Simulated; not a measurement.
# Be3STe5, r2SCAN: a self-consistent calculation at fixed positions

Program: an electronic-structure code (development build), plane waves with its own PAW datasets. The cell is a crystal's, with a point defect. It was generated, and needn't be a real material.

## Input

Lengths are in Å, energies in eV and positions fractional. Keys for the starting density, mixing and convergence are left out.

```yaml
crystal:
  lattice:
    - [3.221696, 5.521045, -0.042151]
    - [-3.214468, 5.516872, 0.001239]
    - [-0.04764, -0.025935, 7.072373]
  atoms:
    - { symbol: Be, position: [0.498508, 0.495558, 0.986688] }
    - { symbol: Be, position: [0.485164, 0.03041, 0.34476] }
    - { symbol: Be, position: [0.990641, 0.50261, 0.664937] }
    - { symbol: S, position: [0.184831, 0.229982, 0.492041] }
    - { symbol: Te, position: [0.757632, 0.439937, 0.825052] }
    - { symbol: Te, position: [0.576996, 0.197979, 0.179775] }
    - { symbol: Te, position: [0.80192, 0.793995, 0.50477] }
    - { symbol: Te, position: [0.214094, 0.578901, 0.846913] }
    - { symbol: Te, position: [0.423684, 0.801516, 0.175229] }
kpoints:
  mp_grid: { grid: [3, 3, 3], shift: [0.5, 0.5, 0.0] }
magnetization:
  spin_polarized: false
scf:
  occupations: { method: fermi_dirac, width: 0.02 }
  lower_state_search: "off"
hamiltonian:
  pseudopotentials: { kind: paw }
  xc: r2scan
basis:
  ecutwfc: 500
```

## Result

- Free energy: -36149.9424 eV per cell, -4016.6603 eV per atom (its zero depends on the PAW datasets)
- Energy extrapolated to zero smearing: -36149.9355 eV per cell
- Valence electrons: 92
- k-points at the start of the run: 14
- Spin: not polarised

Electrons near each atom are the smooth valence density's integral over a sphere (radii in Å: Be 1.31, S 1.32, Te 1.40). The spheres may overlap, only waves up to 11 Å⁻¹ are summed, and the values aren't ionic charges.

| Atom | Electrons |
|---|---|
| Be 1 | 3.86 |
| Be 2 | 3.66 |
| Be 3 | 3.35 |
| S 4 | 5.36 |
| Te 5 | 14.44 |
| Te 6 | 14.40 |
| Te 7 | 14.33 |
| Te 8 | 14.42 |
| Te 9 | 14.24 |

Long-wave Fourier components of the smooth valence density, as its integral over the cell times exp(-iG·r), in electrons:

| h k l | d, Å | Re | Im |
|---|---|---|---|
| 0 0 1 | 7.072 | 7.55 | -0.84 |
| 1 0 0 | 5.563 | -15.2 | 8.54 |
| 0 1 0 | 5.557 | -12.8 | 9.18 |
| 1 1 0 | 5.519 | -4.41 | 5.48 |
| 1 0 -1 | 4.405 | -12.6 | -32.9 |
| 0 1 1 | 4.386 | -14.5 | -33.5 |
| 1 1 -1 | 4.366 | 20.6 | -6.25 |
| 0 1 -1 | 4.353 | -11.2 | 21.7 |
| 1 0 1 | 4.340 | -15.8 | 14.7 |
| 1 1 1 | 4.335 | 21.7 | -0.86 |
| 0 0 2 | 3.536 | -8.90 | 1.75 |
| 1 -1 0 | 3.218 | -12.9 | -1.51 |
| 2 1 0 | 3.196 | -3.29 | -2.04 |
| 1 2 0 | 3.192 | -3.87 | -3.44 |

This state isn't known to be the ground state.
